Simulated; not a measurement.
# Tl6Sm2Br2, a composed functional +U: a self-consistent calculation at fixed positions

Program: an electronic-structure code (development build), plane waves with its own PAW datasets. The cell is a known structure type with other elements put in, at an estimated volume. It was generated, and needn't be a real material.

## Input

Lengths are in Å, energies in eV and positions fractional. Keys for the starting density, mixing and convergence are left out.

```yaml
crystal:
  lattice:
    - [3.6210476, 6.27183804, 0.0]
    - [-3.6210476, 6.27183804, 0.0]
    - [0.0, 0.0, 6.44478861]
  atoms:
    - { symbol: Tl, position: [0.16078, 0.16078, 0.25] }
    - { symbol: Tl, position: [0.83922, 0.32156, 0.75] }
    - { symbol: Tl, position: [0.67844, 0.16078, 0.25] }
    - { symbol: Tl, position: [0.83922, 0.83922, 0.75] }
    - { symbol: Tl, position: [0.16078, 0.67844, 0.25] }
    - { symbol: Tl, position: [0.32156, 0.83922, 0.75] }
    - { symbol: Sm, position: [0.66667, 0.66666, 0.25] }
    - { symbol: Sm, position: [0.33333, 0.33334, 0.75] }
    - { symbol: Br, position: [0.0, 0.0, 0.0] }
    - { symbol: Br, position: [0.0, 0.0, 0.5] }
kpoints:
  mp_grid: { grid: [3, 3, 3], shift: [0.0, 0.0, 0.5] }
magnetization:
  spin_polarized: false
scf:
  occupations: { method: cold, width: 0.0362 }
hamiltonian:
  pseudopotentials: { kind: paw }
  xc: { exchange: slater, correlation: lyp }
  hubbard:
    projectors: all-electron-ortho-atomic
    sites: [{ species: Sm, l: f, u_eff: 4.34 }]
basis:
  ecutwfc: 420
```

## Result

- Free energy: -87445.5522 eV per cell, -8744.5552 eV per atom (its zero depends on the PAW datasets)
- Energy extrapolated to zero smearing: -87445.5524 eV per cell
- Valence electrons: 124
- k-points at the start of the run: 14 (the crystal's symmetry wasn't imposed)
- Spin: not polarised

Electrons near each atom are the smooth valence density's integral over a sphere (radii in Å: Tl 1.40, Sm 1.40, Br 1.40). The spheres may overlap, only waves up to 11 Å⁻¹ are summed, and the values aren't ionic charges.

| Atom | Electrons |
|---|---|
| Tl 1 | 11.42 |
| Tl 2 | 11.42 |
| Tl 3 | 11.42 |
| Tl 4 | 11.42 |
| Tl 5 | 11.42 |
| Tl 6 | 11.42 |
| Sm 7 | 13.65 |
| Sm 8 | 13.65 |
| Br 9 | 6.58 |
| Br 10 | 6.58 |

Eigenvalues of the Hubbard occupation matrices (for one spin):

- Sm 7 4f: 0.00 0.00 0.00 0.00 0.97 0.99 0.99
- Sm 8 4f: 0.00 0.00 0.00 0.00 0.97 0.99 0.99

Long-wave Fourier components of the smooth valence density, as its integral over the cell times exp(-iG·r), in electrons:

| h k l | d, Å | Re | Im |
|---|---|---|---|
| 0 1 0 | 6.272 | 11.6 | 0.00 |
| 1 0 0 | 6.272 | 11.6 | 0.00 |
| 1 1 0 | 6.272 | 11.6 | 0.00 |
| 0 1 1 | 4.495 | 5.06 | 0.00 |
| 0 1 -1 | 4.495 | -5.06 | 0.00 |
| 1 0 1 | 4.495 | 5.06 | 0.00 |
| 1 0 -1 | 4.495 | -5.06 | 0.00 |
| 1 1 1 | 4.495 | -5.06 | 0.00 |
| 1 1 -1 | 4.495 | 5.06 | 0.00 |
| 1 -1 0 | 3.621 | 11.2 | 0.00 |
| 1 2 0 | 3.621 | 11.2 | 0.00 |
| 2 1 0 | 3.621 | 11.2 | 0.00 |
| 0 0 2 | 3.222 | -57.0 | 0.00 |
| 0 2 0 | 3.136 | -24.4 | 0.00 |

This state isn't known to be the ground state.
